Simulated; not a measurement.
# Tb2O4, r2SCAN +U: a self-consistent calculation at fixed positions

Program: an electronic-structure code (development build), plane waves with its own PAW datasets. The cell is a known structure type with other elements put in, at an estimated volume. It was generated, and needn't be a real material.

## Input

Lengths are in Å, energies in eV and positions fractional. Keys for the starting density, mixing and convergence are left out.

```yaml
crystal:
  lattice:
    - [2.54244263, 2.54244263, 0.0]
    - [-2.54244263, 2.54244263, 0.0]
    - [0.0, 0.0, 5.08488526]
  atoms:
    - { symbol: Tb, position: [0.0, 0.0, 0.0], spin: 7.0 }
    - { symbol: Tb, position: [0.5, 0.5, 0.5], spin: -7.0 }
    - { symbol: O, position: [0.5, 0.0, 0.25] }
    - { symbol: O, position: [0.0, 0.5, 0.75] }
    - { symbol: O, position: [0.5, 0.0, 0.75] }
    - { symbol: O, position: [0.0, 0.5, 0.25] }
kpoints:
  mp_grid: { grid: [5, 5, 4], shift: [0.0, 0.0, 0.0] }
magnetization:
  spin_polarized: true
scf:
  occupations: { method: fermi_dirac }
hamiltonian:
  pseudopotentials: { kind: paw }
  xc: r2scan
  hubbard:
    projectors: all-electron-ortho-atomic
    sites: [{ species: Tb, l: f, u_eff: 5.26 }]
basis:
  ecutwfc: 500
```

## Result

- Free energy: -22194.8722 eV per cell, -3699.1454 eV per atom (its zero depends on the PAW datasets)
- Energy extrapolated to zero smearing: -22194.8720 eV per cell
- Valence electrons: 62
- k-points at the start of the run: 18
- Spin: collinear
- Total spin moment of the cell: about 0.0 μB

Electrons near each atom are the smooth valence density's integral over a sphere (radii in Å: Tb 1.40, O 0.95). The spheres may overlap, only waves up to 11 Å⁻¹ are summed, and the values aren't ionic charges. The spin moments are the program's own, from other spheres that don't overlap.

| Atom | Electrons | Spin moment, μB |
|---|---|---|
| Tb 1 | 17.01 | 6.62 |
| Tb 2 | 17.01 | -6.62 |
| O 3 | 5.86 | 0.00 |
| O 4 | 5.86 | 0.00 |
| O 5 | 5.86 | 0.00 |
| O 6 | 5.86 | 0.00 |

Long-wave Fourier components of the smooth valence density, as its integral over the cell times exp(-iG·r), in electrons:

| h k l | d, Å | Re | Im |
|---|---|---|---|
| 0 1 1 | 2.936 | 22.3 | 0.00 |
| 0 1 -1 | 2.936 | 22.3 | 0.00 |
| 1 0 1 | 2.936 | 22.3 | 0.00 |
| 1 0 -1 | 2.936 | 22.3 | 0.00 |
| 0 0 2 | 2.542 | 3.28 | 0.00 |
| 1 1 0 | 2.542 | 3.29 | 0.00 |
| 1 -1 0 | 2.542 | 3.29 | 0.00 |
| 0 2 0 | 1.798 | 23.0 | 0.00 |
| 1 1 2 | 1.798 | 23.0 | 0.00 |
| 1 1 -2 | 1.798 | 23.0 | 0.00 |
| 1 -1 2 | 1.798 | 23.0 | 0.00 |
| 1 -1 -2 | 1.798 | 23.0 | 0.00 |
| 2 0 0 | 1.798 | 23.0 | 0.00 |
| 0 1 3 | 1.533 | 9.25 | 0.00 |

This state isn't known to be the ground state. An open f shell has many self-consistent states, and a run often ends in a higher one.
